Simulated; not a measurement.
# Zn2Cr4S8, r2SCAN: a self-consistent calculation at fixed positions

Program: an electronic-structure code (development build), plane waves with its own PAW datasets. The cell is strained, with displaced atoms. It was generated, and needn't be a real material.

## Input

Lengths are in Å, energies in eV and positions fractional. Keys for the starting density, mixing and convergence are left out.

```yaml
crystal:
  lattice:
    - [0.084905, 4.828811, 4.768643]
    - [4.700467, -0.017236, 4.870783]
    - [4.724436, 4.95492, -0.041204]
  atoms:
    - { symbol: Zn, position: [0.149926, 0.122687, 0.113545] }
    - { symbol: Zn, position: [0.873036, 0.898461, 0.86584] }
    - { symbol: Cr, position: [0.499609, 0.528072, 0.49111] }
    - { symbol: Cr, position: [0.005915, 0.510656, 0.480172] }
    - { symbol: Cr, position: [0.473383, 0.526058, 0.996211] }
    - { symbol: Cr, position: [0.497997, 0.007346, 0.481034] }
    - { symbol: S, position: [0.219881, 0.254512, 0.291605] }
    - { symbol: S, position: [0.285399, 0.75768, 0.731945] }
    - { symbol: S, position: [0.242259, 0.276249, 0.720858] }
    - { symbol: S, position: [0.7095, 0.285169, 0.749294] }
    - { symbol: S, position: [0.737873, 0.290519, 0.241672] }
    - { symbol: S, position: [0.706283, 0.772708, 0.725797] }
    - { symbol: S, position: [0.283055, 0.708521, 0.23993] }
    - { symbol: S, position: [0.712865, 0.717066, 0.288644] }
kpoints:
  mp_grid: { grid: [4, 3, 3], shift: [0.0, 0.0, 0.5] }
magnetization:
  spin_polarized: false
scf:
  occupations: { method: fermi_dirac }
  lower_state_search: "off"
hamiltonian:
  pseudopotentials: { kind: paw }
  xc: r2scan
basis:
  ecutwfc: 500
```

## Result

- Free energy: -27433.0548 eV per cell, -1959.5039 eV per atom (its zero depends on the PAW datasets)
- Energy extrapolated to zero smearing: -27432.7686 eV per cell
- Valence electrons: 128
- k-points at the start of the run: 19
- Spin: not polarised

Electrons near each atom are the smooth valence density's integral over a sphere (radii in Å: Zn 1.40, Cr 1.40, S 1.32). The spheres may overlap, only waves up to 11 Å⁻¹ are summed, and the values aren't ionic charges.

| Atom | Electrons |
|---|---|
| Zn 1 | 11.83 |
| Zn 2 | 11.60 |
| Cr 3 | 14.36 |
| Cr 4 | 13.84 |
| Cr 5 | 14.06 |
| Cr 6 | 13.83 |
| S 7 | 5.75 |
| S 8 | 5.75 |
| S 9 | 5.53 |
| S 10 | 5.62 |
| S 11 | 5.51 |
| S 12 | 5.58 |
| S 13 | 5.82 |
| S 14 | 5.88 |

Long-wave Fourier components of the smooth valence density, as the integral over the cell of the density times exp(-iG·r), in electrons:

| h k l | d, Å | Re | Im |
|---|---|---|---|
| 0 0 1 | 5.614 | -13.2 | -2.20 |
| 0 1 0 | 5.577 | -12.4 | 3.28 |
| 1 1 1 | 5.556 | 11.3 | 4.19 |
| 1 0 0 | 5.424 | -15.4 | -3.75 |
| 1 0 1 | 4.898 | -0.99 | -1.97 |
| 1 1 0 | 4.838 | 0.18 | -4.59 |
| 0 1 1 | 4.669 | 1.72 | 2.17 |
| 0 1 -1 | 3.494 | 18.0 | -5.03 |
| 1 1 2 | 3.419 | -18.1 | -2.95 |
| 2 1 1 | 3.392 | -17.6 | -3.42 |
| 1 2 1 | 3.382 | -17.6 | 3.34 |
| 1 -1 0 | 3.341 | 17.2 | 6.28 |
| 1 0 -1 | 3.338 | 17.6 | -2.23 |
| 1 0 2 | 2.977 | -29.1 | -3.84 |

This state isn't known to be the ground state. Spin polarisation was switched off, and a magnetic state may lie much lower.
